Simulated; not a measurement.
# Mo4Se6, r2SCAN: a self-consistent calculation at fixed positions

Program: an electronic-structure code (development build), plane waves with its own PAW datasets. The cell is a known structure type with other elements put in, at an estimated volume. It was generated, and needn't be a real material.

## Input

Lengths are in Å, energies in eV and positions fractional. Keys for the starting density, mixing and convergence are left out.

```yaml
crystal:
  lattice:
    - [0.0, 3.674813, 0.0]
    - [6.561119, -1.837406, 0.0]
    - [0.798134, 0.0, -9.014018]
  atoms:
    - { symbol: Mo, position: [0.6129, 0.2258, 0.5596] }
    - { symbol: Mo, position: [0.3871, 0.7742, 0.4404] }
    - { symbol: Mo, position: [0.201, 0.402, 0.8592] }
    - { symbol: Mo, position: [0.799, 0.598, 0.1408] }
    - { symbol: Se, position: [0.0289, 0.0578, 0.7116] }
    - { symbol: Se, position: [0.9711, 0.9422, 0.2884] }
    - { symbol: Se, position: [0.778, 0.556, 0.6594] }
    - { symbol: Se, position: [0.222, 0.444, 0.3406] }
    - { symbol: Se, position: [0.3747, 0.7494, 0.9637] }
    - { symbol: Se, position: [0.6253, 0.2506, 0.0363] }
kpoints:
  mp_grid: { grid: [5, 3, 2], shift: [0.0, 0.5, 0.5] }
magnetization:
  spin_polarized: false
scf:
  occupations: { method: fermi_dirac }
  lower_state_search: "off"
hamiltonian:
  pseudopotentials: { kind: paw }
  xc: r2scan
basis:
  ecutwfc: 500
```

## Result

- Free energy: -52739.2757 eV per cell, -5273.9276 eV per atom (its zero depends on the PAW datasets)
- Energy extrapolated to zero smearing: -52739.1041 eV per cell
- Valence electrons: 152
- k-points at the start of the run: 15
- Spin: not polarised

Electrons near each atom are the smooth valence density's integral over a sphere (radii in Å: Mo 1.40, Se 1.40). The spheres may overlap, only waves up to 11 Å⁻¹ are summed, and the values aren't ionic charges.

| Atom | Electrons |
|---|---|
| Mo 1 | 12.53 |
| Mo 2 | 12.53 |
| Mo 3 | 12.47 |
| Mo 4 | 12.47 |
| Se 5 | 15.12 |
| Se 6 | 15.12 |
| Se 7 | 15.18 |
| Se 8 | 15.18 |
| Se 9 | 15.10 |
| Se 10 | 15.10 |

Long-wave Fourier components of the smooth valence density, as its integral over the cell times exp(-iG·r), in electrons:

| h k l | d, Å | Re | Im |
|---|---|---|---|
| 0 0 1 | 9.014 | -1.65 | 0.00 |
| 0 1 0 | 6.535 | -16.2 | 0.00 |
| 0 1 1 | 5.528 | 6.49 | 0.00 |
| 0 1 -1 | 5.082 | -20.1 | 0.00 |
| 0 0 2 | 4.507 | 0.36 | 0.00 |
| 0 1 2 | 3.873 | -15.3 | 0.00 |
| 0 1 -2 | 3.566 | 3.43 | 0.00 |
| 1 0 0 | 3.538 | 2.67 | 0.00 |
| 1 -1 0 | 3.538 | 2.67 | 0.00 |
| 1 0 1 | 3.320 | -11.3 | 0.00 |
| 1 -1 -1 | 3.320 | -11.3 | 0.00 |
| 0 2 0 | 3.268 | 1.36 | 0.00 |
| 1 0 -1 | 3.267 | -5.26 | 0.00 |
| 1 -1 1 | 3.267 | -5.26 | 0.00 |

This state isn't known to be the ground state.
